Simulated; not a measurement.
# Si2Dy2Fe3, PBE +U: a self-consistent calculation at fixed positions

Program: an electronic-structure code (development build), plane waves with its own PAW datasets. The cell is a known structure type with other elements put in, at an estimated volume. It was generated, and needn't be a real material.

## Input

Lengths are in Å, energies in eV and positions fractional. Keys for the starting density, mixing and convergence are left out.

```yaml
crystal:
  lattice:
    - [0.0, 3.93733956, 0.0]
    - [4.95784203, -1.96866978, 0.0]
    - [1.23166953, 0.0, -6.31287143]
  atoms:
    - { symbol: Si, position: [0.0934, 0.1868, 0.3604] }
    - { symbol: Si, position: [0.9066, 0.8132, 0.6396] }
    - { symbol: Dy, position: [0.61948, 0.23896, 0.67799] }
    - { symbol: Dy, position: [0.38052, 0.76104, 0.32201] }
    - { symbol: Fe, position: [0.0, 0.0, 0.0] }
    - { symbol: Fe, position: [0.3055, 0.611, 0.8662] }
    - { symbol: Fe, position: [0.6945, 0.389, 0.1338] }
kpoints:
  mp_grid: { grid: [5, 4, 3], shift: [0.5, 0.0, 0.5] }
magnetization:
  spin_polarized: true
scf:
  occupations: { method: fermi_dirac }
hamiltonian:
  pseudopotentials: { kind: paw }
  xc: pbe
  hubbard:
    projectors: all-electron-ortho-atomic
    sites: [{ species: Dy, l: f, u_eff: 5.77 }]
basis:
  ecutwfc: 420
```

## Result

- Free energy: -35924.0948 eV per cell, -5132.0135 eV per atom (its zero depends on the PAW datasets)
- Energy extrapolated to zero smearing: -35923.9915 eV per cell
- Valence electrons: 96
- k-points at the start of the run: 31
- Spin: collinear
- Total spin moment of the cell: about -3.9 μB

Electrons near each atom are the smooth valence density's integral over a sphere (radii in Å: Si 1.40, Dy 1.40, Fe 1.40). The spheres may overlap, only waves up to 11 Å⁻¹ are summed, and the values aren't ionic charges. The spin moments are the program's own, from other spheres that don't overlap.

| Atom | Electrons | Spin moment, μB |
|---|---|---|
| Si 1 | 3.65 | -0.01 |
| Si 2 | 3.65 | -0.01 |
| Dy 3 | 17.87 | -5.16 |
| Dy 4 | 17.87 | -5.16 |
| Fe 5 | 15.37 | 2.37 |
| Fe 6 | 15.40 | 2.47 |
| Fe 7 | 15.40 | 2.47 |

Long-wave Fourier components of the smooth valence density, as its integral over the cell times exp(-iG·r), in electrons:

| h k l | d, Å | Re | Im |
|---|---|---|---|
| 0 0 1 | 6.313 | 15.0 | 0.00 |
| 0 1 0 | 4.866 | -3.22 | 0.00 |
| 0 1 1 | 4.270 | 9.46 | 0.00 |
| 1 0 0 | 3.650 | -13.9 | 0.00 |
| 1 -1 0 | 3.650 | -13.9 | 0.00 |
| 0 1 -1 | 3.540 | -12.7 | 0.00 |
| 1 0 1 | 3.263 | 12.8 | 0.00 |
| 1 -1 -1 | 3.263 | 12.8 | 0.00 |
| 0 0 2 | 3.156 | -7.31 | 0.00 |
| 1 0 -1 | 3.066 | 13.5 | 0.00 |
| 1 -1 1 | 3.066 | 13.5 | 0.00 |
| 0 1 2 | 2.915 | -19.7 | 0.00 |
| 1 1 0 | 2.504 | 41.0 | 0.00 |
| 1 -2 0 | 2.504 | 41.0 | 0.00 |

This state isn't known to be the ground state. An open f shell has many self-consistent states, and a run often ends in a higher one.
